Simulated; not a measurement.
# Dy2Cl6, RPBE: a self-consistent calculation at fixed positions

Program: an electronic-structure code (development build), plane waves with its own PAW datasets. The cell is a known structure type with other elements put in, then strained and with its atoms displaced. It was generated, and needn't be a real material.

## Input

Lengths are in Å, energies in eV and positions fractional. Keys for the starting density, mixing and convergence are left out.

```yaml
crystal:
  lattice:
    - [3.611424, 6.05492, -0.008538]
    - [-3.8809, 6.210502, 0.149336]
    - [-0.089595, 0.046133, 4.132548]
  atoms:
    - { symbol: Dy, position: [0.361278, 0.338745, 0.239938] }
    - { symbol: Dy, position: [0.674136, 0.669791, 0.756626] }
    - { symbol: Cl, position: [0.383309, 0.928338, 0.233293] }
    - { symbol: Cl, position: [0.085133, 0.276027, 0.646242] }
    - { symbol: Cl, position: [0.721395, 0.365729, 0.18634] }
    - { symbol: Cl, position: [0.627382, 0.083912, 0.796715] }
    - { symbol: Cl, position: [0.908539, 0.708752, 0.281] }
    - { symbol: Cl, position: [0.283558, 0.622534, 0.723861] }
kpoints:
  mp_grid: { grid: [3, 3, 4], shift: [0.0, 0.0, 0.5] }
magnetization:
  spin_polarized: false
scf:
  occupations: { method: fermi_dirac }
  lower_state_search: "off"
hamiltonian:
  pseudopotentials: { kind: paw }
  xc: rpbe
basis:
  ecutwfc: 420
```

## Result

- Free energy: -27740.2519 eV per cell, -3467.5315 eV per atom (its zero depends on the PAW datasets)
- Energy extrapolated to zero smearing: -27739.4531 eV per cell
- Valence electrons: 82
- k-points at the start of the run: 18
- Spin: not polarised

Electrons near each atom are the smooth valence density's integral over a sphere (radii in Å: Dy 1.40, Cl 1.28). The spheres may overlap, only waves up to 11 Å⁻¹ are summed, and the values aren't ionic charges.

| Atom | Electrons |
|---|---|
| Dy 1 | 17.71 |
| Dy 2 | 17.70 |
| Cl 3 | 6.22 |
| Cl 4 | 6.20 |
| Cl 5 | 6.27 |
| Cl 6 | 6.25 |
| Cl 7 | 6.26 |
| Cl 8 | 6.25 |

Long-wave Fourier components of the smooth valence density, as the integral over the cell of the density times exp(-iG·r), in electrons:

| h k l | d, Å | Re | Im |
|---|---|---|---|
| 0 1 0 | 6.509 | -17.9 | -0.39 |
| 1 0 0 | 6.270 | -19.9 | 2.65 |
| 1 1 0 | 6.128 | -16.8 | 1.97 |
| 0 0 1 | 4.129 | 0.69 | -0.76 |
| 1 -1 0 | 3.741 | 17.9 | -2.28 |
| 1 2 0 | 3.651 | 16.0 | -5.90 |
| 0 1 1 | 3.565 | -17.7 | -0.18 |
| 2 1 0 | 3.524 | 17.9 | -7.18 |
| 1 0 -1 | 3.488 | 11.5 | 1.53 |
| 1 1 1 | 3.458 | 19.8 | -0.47 |
| 0 1 -1 | 3.413 | 18.9 | -1.05 |
| 1 0 1 | 3.411 | -21.5 | 5.61 |
| 1 1 -1 | 3.391 | -15.5 | 2.98 |
| 0 2 0 | 3.254 | -15.9 | -0.31 |

This state isn't known to be the ground state. Spin polarisation was switched off, and a magnetic state may lie much lower.
